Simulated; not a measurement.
# BaZrO3, Hartree-Fock: a self-consistent calculation at fixed positions

Program: an electronic-structure code (development build), plane waves with its own PAW datasets. The cell is a known structure type with other elements put in, at an estimated volume. It was generated, and needn't be a real material.

## Input

Lengths are in Å, energies in eV and positions fractional. Keys for the starting density, mixing and convergence are left out.

```yaml
crystal:
  lattice:
    - [4.08205, 0.0, 0.0]
    - [0.0, 4.08205, 0.0]
    - [0.0, 0.0, 4.08205]
  atoms:
    - { symbol: Ba, position: [0.5, 0.5, 0.5] }
    - { symbol: Zr, position: [0.0, 0.0, 0.0] }
    - { symbol: O, position: [0.0, 0.0, 0.5] }
    - { symbol: O, position: [0.5, 0.0, 0.0] }
    - { symbol: O, position: [0.0, 0.5, 0.0] }
kpoints:
  mp_grid: { grid: [3, 3, 3], shift: [0, 0, 0] }
magnetization:
  spin_polarized: false
scf:
  occupations: { method: fermi_dirac }
hamiltonian:
  pseudopotentials: { kind: paw }
  xc: hf
basis:
  ecutwfc: 420
```

## Result

The hybrid ran on the mesh above. Its free energy and density were then corrected to a 5×5×5 mesh, by adding the change that a PBE run showed between the two meshes.

- Free energy: -11707.9453 eV per cell, -2341.5891 eV per atom (its zero depends on the PAW datasets)
- Valence electrons: 40
- k-points at the start of the run: 4
- Spin: not polarised

Electrons near each atom are the smooth valence density's integral over a sphere (radii in Å: Ba 1.40, Zr 1.40, O 0.95). The spheres may overlap, only waves up to 11 Å⁻¹ are summed, and the values aren't ionic charges.

| Atom | Electrons |
|---|---|
| Ba 1 | 7.35 |
| Zr 2 | 10.52 |
| O 3 | 5.95 |
| O 4 | 5.95 |
| O 5 | 5.95 |

Long-wave Fourier components of the smooth valence density, as its integral over the cell times exp(-iG·r), in electrons:

| h k l | d, Å | Re | Im |
|---|---|---|---|
| 0 0 1 | 4.082 | 7.66 | 0.00 |
| 0 1 0 | 4.082 | 7.66 | 0.00 |
| 1 0 0 | 4.082 | 7.66 | 0.00 |
| 0 1 1 | 2.886 | 4.10 | 0.00 |
| 0 1 -1 | 2.886 | 4.10 | 0.00 |
| 1 0 1 | 2.886 | 4.10 | 0.00 |
| 1 0 -1 | 2.886 | 4.10 | 0.00 |
| 1 1 0 | 2.886 | 4.10 | 0.00 |
| 1 -1 0 | 2.886 | 4.10 | 0.00 |
| 1 1 1 | 2.357 | -9.18 | 0.00 |
| 1 1 -1 | 2.357 | -9.18 | 0.00 |
| 1 -1 1 | 2.357 | -9.18 | 0.00 |
| 1 -1 -1 | 2.357 | -9.18 | 0.00 |
| 0 0 2 | 2.041 | 14.0 | 0.00 |

This state isn't known to be the ground state.
